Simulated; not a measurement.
# RbCl3Nb, r2SCAN: a self-consistent calculation at fixed positions

Program: an electronic-structure code (development build), plane waves with its own PAW datasets. The cell is a known structure type with other elements put in, then strained and with its atoms displaced. It was generated, and needn't be a real material.

## Input

Lengths are in Å, energies in eV and positions fractional. Keys for the starting density, mixing and convergence are left out.

```yaml
crystal:
  lattice:
    - [4.89881, 0.015956, -0.010747]
    - [0.015956, 4.729865, -0.131446]
    - [-0.010747, -0.131446, 4.863578]
  atoms:
    - { symbol: Rb, position: [0.003622, 0.005264, 0.995893] }
    - { symbol: Cl, position: [0.499433, 0.493646, 0.008988] }
    - { symbol: Cl, position: [0.015302, 0.497057, 0.482567] }
    - { symbol: Cl, position: [0.497599, 0.005851, 0.48326] }
    - { symbol: Nb, position: [0.500801, 0.496377, 0.495735] }
kpoints:
  mp_grid: { grid: [4, 4, 4], shift: [0.5, 0.0, 0.5] }
magnetization:
  spin_polarized: false
scf:
  occupations: { method: methfessel_paxton, width: 0.0319 }
  lower_state_search: "off"
hamiltonian:
  pseudopotentials: { kind: paw }
  xc: r2scan
basis:
  ecutwfc: 500
```

## Result

- Free energy: -11098.7267 eV per cell, -2219.7453 eV per atom (its zero depends on the PAW datasets)
- Energy extrapolated to zero smearing: -11098.7266 eV per cell
- Valence electrons: 43
- k-points at the start of the run: 32
- Spin: not polarised

Electrons near each atom are the smooth valence density's integral over a sphere (radii in Å: Rb 1.40, Cl 1.28, Nb 1.40). The spheres may overlap, only waves up to 11 Å⁻¹ are summed, and the values aren't ionic charges.

| Atom | Electrons |
|---|---|
| Rb 1 | 7.47 |
| Cl 2 | 6.40 |
| Cl 3 | 6.40 |
| Cl 4 | 6.45 |
| Nb 5 | 11.61 |

Long-wave Fourier components of the smooth valence density, as its integral over the cell times exp(-iG·r), in electrons:

| h k l | d, Å | Re | Im |
|---|---|---|---|
| 1 0 0 | 4.899 | -8.93 | -0.72 |
| 0 0 1 | 4.858 | -8.83 | -1.57 |
| 0 1 0 | 4.724 | -8.76 | -0.94 |
| 0 1 -1 | 3.484 | 8.61 | -0.52 |
| 1 0 -1 | 3.457 | 8.56 | -0.25 |
| 1 0 1 | 3.442 | 8.44 | 0.86 |
| 1 1 0 | 3.412 | 8.39 | 0.48 |
| 1 -1 0 | 3.390 | 8.36 | -0.05 |
| 0 1 1 | 3.298 | 8.10 | 0.66 |
| 1 1 -1 | 2.849 | 7.11 | -0.97 |
| 1 -1 1 | 2.829 | 7.07 | 0.31 |
| 1 1 1 | 2.738 | 6.68 | -0.11 |
| 1 -1 -1 | 2.734 | 6.58 | -0.49 |
| 2 0 0 | 2.449 | 15.6 | -0.57 |

This state isn't known to be the ground state.
